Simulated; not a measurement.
# CsO2, r2SCAN: a self-consistent calculation at fixed positions

Program: an electronic-structure code (development build), plane waves with its own PAW datasets. The cell is strained, with displaced atoms. It was generated, and needn't be a real material.

## Input

Lengths are in Å, energies in eV and positions fractional. Keys for the starting density, mixing and convergence are left out.

```yaml
crystal:
  lattice:
    - [0.010235, 4.475835, 0.017118]
    - [4.454437, 0.010235, 0.005414]
    - [2.227892, 2.228984, -3.64088]
  atoms:
    - { symbol: Cs, position: [0.975159, 0.038436, 0.975436] }
    - { symbol: O, position: [0.409844, 0.413374, 0.175018] }
    - { symbol: O, position: [0.592297, 0.574656, 0.818294] }
kpoints:
  mp_grid: { grid: [5, 5, 5], shift: [0.5, 0.5, 0.5] }
magnetization:
  spin_polarized: false
scf:
  occupations: { method: fermi_dirac }
  lower_state_search: "off"
hamiltonian:
  pseudopotentials: { kind: paw }
  xc: r2scan
basis:
  ecutwfc: 500
```

## Result

- Free energy: -6820.3840 eV per cell, -2273.4613 eV per atom (its zero depends on the PAW datasets)
- Energy extrapolated to zero smearing: -6820.2941 eV per cell
- Valence electrons: 21
- k-points at the start of the run: 63
- Spin: not polarised

Electrons near each atom are the smooth valence density's integral over a sphere (radii in Å: Cs 1.40, O 0.95). The spheres may overlap, only waves up to 11 Å⁻¹ are summed, and the values aren't ionic charges.

| Atom | Electrons |
|---|---|
| Cs 1 | 6.70 |
| O 2 | 5.81 |
| O 3 | 5.81 |

Long-wave Fourier components of the smooth valence density, as its integral over the cell times exp(-iG·r), in electrons:

| h k l | d, Å | Re | Im |
|---|---|---|---|
| 1 0 0 | 3.829 | -3.92 | 0.75 |
| 0 1 0 | 3.807 | -4.34 | -1.38 |
| 1 0 1 | 3.803 | -4.22 | 1.22 |
| 0 1 1 | 3.799 | -3.65 | -0.85 |
| 0 0 1 | 3.652 | 8.15 | 0.72 |
| 1 1 1 | 3.164 | 12.3 | 0.69 |
| 1 -1 0 | 3.150 | 12.0 | 0.88 |
| 1 1 0 | 2.400 | 4.90 | -0.03 |
| 1 -1 -1 | 2.390 | 4.08 | 0.21 |
| 1 1 2 | 2.383 | 4.25 | 0.54 |
| 1 -1 1 | 2.381 | 4.77 | 0.74 |
| 2 0 1 | 2.238 | 7.64 | 0.58 |
| 0 2 1 | 2.227 | 7.57 | 0.26 |
| 1 0 -1 | 2.146 | 2.09 | -0.03 |

This state isn't known to be the ground state.
